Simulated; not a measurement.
# ReCaSr2O6, PBE +U with spin-orbit coupling: a self-consistent calculation at fixed positions

Program: an electronic-structure code (development build), plane waves with its own PAW datasets. The cell is a known structure type with other elements put in, at an estimated volume. It was generated, and needn't be a real material.

## Input

Lengths are in Å, energies in eV and positions fractional. Keys for the starting density, mixing and convergence are left out.

```yaml
crystal:
  lattice:
    - [0.0, 4.22848414, 4.22848414]
    - [4.22848414, 0.0, 4.22848414]
    - [4.22848414, 4.22848414, 0.0]
  atoms:
    - { symbol: Re, position: [0.0, 0.0, 0.0] }
    - { symbol: Ca, position: [0.5, 0.5, 0.5] }
    - { symbol: Sr, position: [0.25, 0.25, 0.25] }
    - { symbol: Sr, position: [0.75, 0.75, 0.75] }
    - { symbol: O, position: [0.76960016, 0.23039984, 0.23039984] }
    - { symbol: O, position: [0.23039984, 0.76960016, 0.76960016] }
    - { symbol: O, position: [0.23039984, 0.76960016, 0.23039984] }
    - { symbol: O, position: [0.76960016, 0.23039984, 0.76960016] }
    - { symbol: O, position: [0.23039984, 0.23039984, 0.76960016] }
    - { symbol: O, position: [0.76960016, 0.76960016, 0.23039984] }
kpoints:
  mp_grid: { grid: [4, 4, 4], shift: [0.0, 0.0, 0.0] }
magnetization:
  noncollinear: true
  spin_orbit: true
scf:
  occupations: { method: fermi_dirac }
hamiltonian:
  pseudopotentials: { kind: paw_fr }
  xc: pbe
  hubbard:
    projectors: all-electron-ortho-atomic
    sites: [{ species: Re, l: d, u_eff: 1.18 }]
basis:
  ecutwfc: 420
```

## Result

- Free energy: -23214.4744 eV per cell, -2321.4474 eV per atom (its zero depends on the PAW datasets)
- Energy extrapolated to zero smearing: -23214.4031 eV per cell
- Valence electrons: 81
- k-points at the start of the run: 8
- Spin: spinor wavefunctions, with every site's spin moment under 0.01 μB

Electrons near each atom are the smooth valence density's integral over a sphere (radii in Å: Re 1.40, Ca 1.40, Sr 1.40, O 0.95). The spheres may overlap, only waves up to 11 Å⁻¹ are summed, and the values aren't ionic charges.

| Atom | Electrons |
|---|---|
| Re 1 | 14.40 |
| Ca 2 | 8.79 |
| Sr 3 | 7.91 |
| Sr 4 | 7.91 |
| O 5 | 5.68 |
| O 6 | 5.68 |
| O 7 | 5.68 |
| O 8 | 5.68 |
| O 9 | 5.68 |
| O 10 | 5.68 |

Eigenvalues of the Hubbard occupation matrices (spin and orbital together):

- Re 1 5d: 0.40 0.40 0.42 0.42 0.42 0.42 0.56 0.56 0.56 0.56

Long-wave Fourier components of the smooth valence density, as its integral over the cell times exp(-iG·r), in electrons:

| h k l | d, Å | Re | Im |
|---|---|---|---|
| 0 0 1 | 4.883 | 7.71 | 0.00 |
| 0 1 0 | 4.883 | 7.71 | 0.00 |
| 1 0 0 | 4.883 | 7.71 | 0.00 |
| 1 1 1 | 4.883 | 7.71 | 0.00 |
| 0 1 1 | 4.229 | 15.9 | 0.00 |
| 1 0 1 | 4.229 | 15.9 | 0.00 |
| 1 1 0 | 4.229 | 15.9 | 0.00 |
| 0 1 -1 | 2.990 | 14.3 | 0.00 |
| 1 0 -1 | 2.990 | 14.3 | 0.00 |
| 1 1 2 | 2.990 | 14.3 | 0.00 |
| 1 2 1 | 2.990 | 14.3 | 0.00 |
| 1 -1 0 | 2.990 | 14.3 | 0.00 |
| 2 1 1 | 2.990 | 14.3 | 0.00 |
| 0 1 2 | 2.550 | 0.78 | 0.00 |

A later search on this cell and these settings reached a state 2.6 meV per atom lower, so the state above isn't the ground state.
